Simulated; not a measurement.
# NaCd4P3Zn, r2SCAN: a self-consistent calculation at fixed positions

Program: an electronic-structure code (development build), plane waves with its own PAW datasets. The cell is a crystal's, with a point defect. It was generated, and needn't be a real material.

## Input

Lengths are in Å, energies in eV and positions fractional. Keys for the starting density, mixing and convergence are left out.

```yaml
crystal:
  lattice:
    - [2.230146, 3.873069, 0.001574]
    - [-2.330905, 3.931243, 0.035084]
    - [-0.050868, -2.548096, 11.216113]
  atoms:
    - { symbol: Na, position: [0.500532, 0.496116, 0.497963] }
    - { symbol: Cd, position: [0.127017, 0.075426, 0.294683] }
    - { symbol: Cd, position: [0.871846, 0.918087, 0.708697] }
    - { symbol: Cd, position: [0.316452, 0.28278, 0.899856] }
    - { symbol: Cd, position: [0.668528, 0.713806, 0.10631] }
    - { symbol: P, position: [0.241121, 0.225018, 0.673954] }
    - { symbol: P, position: [0.749293, 0.77036, 0.337487] }
    - { symbol: P, position: [0.98681, 0.991898, 0.996463] }
    - { symbol: Zn, position: [0.655762, 0.622605, 0.772993] }
kpoints:
  mp_grid: { grid: [5, 5, 2], shift: [0.5, 0.0, 0.5] }
magnetization:
  spin_polarized: false
scf:
  occupations: { method: fermi_dirac }
  lower_state_search: "off"
hamiltonian:
  pseudopotentials: { kind: paw }
  xc: r2scan
basis:
  ecutwfc: 500
```

## Result

- Free energy: -40163.6610 eV per cell, -4462.6290 eV per atom (its zero depends on the PAW datasets)
- Energy extrapolated to zero smearing: -40163.6291 eV per cell
- Valence electrons: 116
- k-points at the start of the run: 25
- Spin: not polarised

Electrons near each atom are the smooth valence density's integral over a sphere (radii in Å: Na 1.40, Cd 1.40, P 1.39, Zn 1.40). The spheres may overlap, only waves up to 11 Å⁻¹ are summed, and the values aren't ionic charges.

| Atom | Electrons |
|---|---|
| Na 1 | 8.19 |
| Cd 2 | 18.71 |
| Cd 3 | 18.95 |
| Cd 4 | 18.73 |
| Cd 5 | 18.64 |
| P 6 | 4.54 |
| P 7 | 4.45 |
| P 8 | 4.31 |
| Zn 9 | 11.40 |

Long-wave Fourier components of the smooth valence density, as its integral over the cell times exp(-iG·r), in electrons:

| h k l | d, Å | Re | Im |
|---|---|---|---|
| 0 0 1 | 11.227 | 13.5 | 11.2 |
| 0 0 2 | 5.614 | -23.0 | 4.00 |
| 0 1 0 | 3.962 | 10.3 | 7.23 |
| 1 1 -1 | 3.871 | 6.97 | 1.07 |
| 1 0 0 | 3.864 | -1.98 | 7.65 |
| 0 1 -1 | 3.859 | -6.26 | 7.10 |
| 1 1 0 | 3.808 | -12.7 | -10.2 |
| 1 0 -1 | 3.800 | 0.20 | 4.43 |
| 0 0 3 | 3.742 | 7.75 | -9.24 |
| 0 1 1 | 3.624 | -1.92 | -5.64 |
| 1 1 -2 | 3.527 | 1.78 | 9.81 |
| 1 0 1 | 3.523 | -15.2 | -3.35 |
| 0 1 -2 | 3.401 | -51.0 | -6.48 |
| 1 1 1 | 3.389 | -51.2 | -4.24 |

This state isn't known to be the ground state.
